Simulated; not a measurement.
# PbSe, r2SCAN: a self-consistent calculation at fixed positions

Program: an electronic-structure code (development build), plane waves with its own PAW datasets. The cell is a known structure type with other elements put in, at an estimated volume. It was generated, and needn't be a real material.

## Input

Lengths are in Å, energies in eV and positions fractional. Keys for the starting density, mixing and convergence are left out.

```yaml
crystal:
  lattice:
    - [0.0, 3.137426, 3.137426]
    - [3.137426, 0.0, 3.137426]
    - [3.137426, 3.137426, 0.0]
  atoms:
    - { symbol: Pb, position: [0.0, 0.0, 0.0] }
    - { symbol: Se, position: [0.5, 0.5, 0.5] }
kpoints:
  mp_grid: { grid: [5, 5, 5], shift: [0.0, 0.0, 0.0] }
magnetization:
  spin_polarized: false
scf:
  occupations: { method: fermi_dirac }
  lower_state_search: "off"
hamiltonian:
  pseudopotentials: { kind: paw }
  xc: r2scan
basis:
  ecutwfc: 500
```

## Result

- Free energy: -17400.3189 eV per cell, -8700.1594 eV per atom (its zero depends on the PAW datasets)
- Energy extrapolated to zero smearing: -17400.3188 eV per cell
- Valence electrons: 30
- k-points at the start of the run: 10
- Spin: not polarised

Electrons near each atom are the smooth valence density's integral over a sphere (radii in Å: Pb 1.40, Se 1.40). The spheres may overlap, only waves up to 11 Å⁻¹ are summed, and the values aren't ionic charges.

| Atom | Electrons |
|---|---|
| Pb 1 | 11.86 |
| Se 2 | 14.98 |

Long-wave Fourier components of the smooth valence density, as its integral over the cell times exp(-iG·r), in electrons:

| h k l | d, Å | Re | Im |
|---|---|---|---|
| 0 0 1 | 3.623 | -3.39 | 0.00 |
| 0 1 0 | 3.623 | -3.39 | 0.00 |
| 1 0 0 | 3.623 | -3.39 | 0.00 |
| 1 1 1 | 3.623 | -3.39 | 0.00 |
| 0 1 1 | 3.137 | 19.0 | 0.00 |
| 1 0 1 | 3.137 | 19.0 | 0.00 |
| 1 1 0 | 3.137 | 19.0 | 0.00 |
| 0 1 -1 | 2.219 | 13.7 | 0.00 |
| 1 0 -1 | 2.219 | 13.7 | 0.00 |
| 1 1 2 | 2.219 | 13.7 | 0.00 |
| 1 2 1 | 2.219 | 13.7 | 0.00 |
| 1 -1 0 | 2.219 | 13.7 | 0.00 |
| 2 1 1 | 2.219 | 13.7 | 0.00 |
| 0 1 2 | 1.892 | -3.38 | 0.00 |

This state isn't known to be the ground state.
